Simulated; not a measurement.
# Nb4Ca2Be4, r2SCAN: a self-consistent calculation at fixed positions

Program: an electronic-structure code (development build), plane waves with its own PAW datasets. The cell is a known structure type with other elements put in, at an estimated volume. It was generated, and needn't be a real material.

## Input

Lengths are in Å, energies in eV and positions fractional. Keys for the starting density, mixing and convergence are left out.

```yaml
crystal:
  lattice:
    - [3.963107, 0.0, 0.0]
    - [0.0, 3.963107, 0.0]
    - [0.0, 0.0, 9.779607]
  atoms:
    - { symbol: Nb, position: [0.25, 0.25, 0.368] }
    - { symbol: Nb, position: [0.75, 0.75, 0.632] }
    - { symbol: Ca, position: [0.25, 0.25, 0.749] }
    - { symbol: Ca, position: [0.75, 0.75, 0.251] }
    - { symbol: Be, position: [0.25, 0.25, 0.108] }
    - { symbol: Be, position: [0.75, 0.75, 0.892] }
    - { symbol: Nb, position: [0.75, 0.25, 0.0] }
    - { symbol: Nb, position: [0.25, 0.75, 0.0] }
    - { symbol: Be, position: [0.75, 0.25, 0.5] }
    - { symbol: Be, position: [0.25, 0.75, 0.5] }
kpoints:
  mp_grid: { grid: [5, 5, 2], shift: [0.0, 0.0, 0.5] }
magnetization:
  spin_polarized: false
scf:
  occupations: { method: gaussian, width: 0.0207 }
  lower_state_search: "off"
hamiltonian:
  pseudopotentials: { kind: paw }
  xc: r2scan
basis:
  ecutwfc: 500
```

## Result

- Free energy: -22264.0192 eV per cell, -2226.4019 eV per atom (its zero depends on the PAW datasets)
- Energy extrapolated to zero smearing: -22264.0174 eV per cell
- Valence electrons: 80
- k-points at the start of the run: 6
- Spin: not polarised

Electrons near each atom are the smooth valence density's integral over a sphere (radii in Å: Nb 1.40, Ca 1.40, Be 1.31). The spheres may overlap, only waves up to 11 Å⁻¹ are summed, and the values aren't ionic charges.

| Atom | Electrons |
|---|---|
| Nb 1 | 11.39 |
| Nb 2 | 11.39 |
| Ca 3 | 8.67 |
| Ca 4 | 8.67 |
| Be 5 | 2.82 |
| Be 6 | 2.82 |
| Nb 7 | 11.81 |
| Nb 8 | 11.81 |
| Be 9 | 2.33 |
| Be 10 | 2.33 |

Long-wave Fourier components of the smooth valence density, as its integral over the cell times exp(-iG·r), in electrons:

| h k l | d, Å | Re | Im |
|---|---|---|---|
| 0 0 1 | 9.780 | 7.00 | 0.00 |
| 0 0 2 | 4.890 | 6.17 | 0.00 |
| 0 1 1 | 3.673 | -0.20 | 0.00 |
| 0 1 -1 | 3.673 | 0.20 | 0.00 |
| 1 0 1 | 3.673 | -0.20 | 0.00 |
| 1 0 -1 | 3.673 | 0.20 | 0.00 |
| 0 0 3 | 3.260 | 24.6 | 0.00 |
| 0 1 2 | 3.079 | 12.2 | 0.00 |
| 0 1 -2 | 3.079 | -12.2 | 0.00 |
| 1 0 2 | 3.079 | 12.2 | 0.00 |
| 1 0 -2 | 3.079 | -12.2 | 0.00 |
| 1 1 0 | 2.802 | -10.5 | 0.00 |
| 1 -1 0 | 2.802 | 10.5 | 0.00 |
| 1 1 1 | 2.694 | 18.2 | 0.00 |

This state isn't known to be the ground state.
